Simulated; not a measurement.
# I4SiCu, r2SCAN: a self-consistent calculation at fixed positions

Program: an electronic-structure code (development build), plane waves with its own PAW datasets. The cell is a slab in vacuum. It was generated, and needn't be a real material.

## Input

Lengths are in Å, energies in eV and positions fractional. Keys for the starting density, mixing and convergence are left out.

```yaml
crystal:
  lattice:
    - [6.951694, 0.0, 0.0]
    - [2.793742, 5.249512, 0.0]
    - [0.0, 0.0, 20.90068896]
  atoms:
    - { symbol: I, position: [0.636956, 0.473284, 0.59331484] }
    - { symbol: I, position: [0.817414, 0.362014, 0.40668516] }
    - { symbol: I, position: [0.401567, 0.059703, 0.46971433] }
    - { symbol: I, position: [0.028077, 0.761448, 0.52861335] }
    - { symbol: Si, position: [0.71829, 0.65554, 0.49973938] }
    - { symbol: Cu, position: [0.323982, 0.373064, 0.56320435] }
kpoints:
  mp_grid: { grid: [3, 4, 1], shift: [0.5, 0.5, 0.0] }
magnetization:
  spin_polarized: false
scf:
  occupations: { method: fermi_dirac }
  lower_state_search: "off"
hamiltonian:
  pseudopotentials: { kind: paw }
  xc: r2scan
efield:
  axis: 3
  dipole_correction: true
basis:
  ecutwfc: 500
```

## Result

- Free energy: -37381.9189 eV per cell, -6230.3198 eV per atom (its zero depends on the PAW datasets)
- Energy extrapolated to zero smearing: -37381.8615 eV per cell
- Valence electrons: 91
- k-points at the start of the run: 6
- Spin: not polarised

Electrons near each atom are the smooth valence density's integral over a sphere (radii in Å: I 1.40, Si 1.40, Cu 1.40). The spheres may overlap, only waves up to 11 Å⁻¹ are summed, and the values aren't ionic charges.

| Atom | Electrons |
|---|---|
| I 1 | 15.19 |
| I 2 | 15.12 |
| I 3 | 15.18 |
| I 4 | 15.18 |
| Si 5 | 3.43 |
| Cu 6 | 18.51 |

Long-wave Fourier components of the smooth valence density, as its integral over the cell times exp(-iG·r), in electrons:

| h k l | d, Å | Re | Im |
|---|---|---|---|
| 0 0 1 | 20.901 | -82.2 | 7.09 |
| 0 0 2 | 10.450 | 59.1 | -12.8 |
| 0 0 3 | 6.967 | -29.8 | 16.2 |
| 1 0 0 | 6.137 | -9.46 | 0.52 |
| 1 0 1 | 5.888 | 14.4 | -4.49 |
| 1 0 -1 | 5.888 | 2.05 | 9.04 |
| 1 1 0 | 5.449 | -0.66 | 2.98 |
| 1 0 2 | 5.292 | -15.7 | 1.04 |
| 1 0 -2 | 5.292 | 5.97 | -19.2 |
| 1 1 1 | 5.273 | -8.59 | -1.58 |
| 1 1 -1 | 5.273 | 14.3 | -8.96 |
| 0 1 0 | 5.250 | -22.3 | -14.4 |
| 0 0 4 | 5.225 | 3.26 | -16.7 |
| 0 1 1 | 5.091 | 14.3 | 1.95 |

This state isn't known to be the ground state.
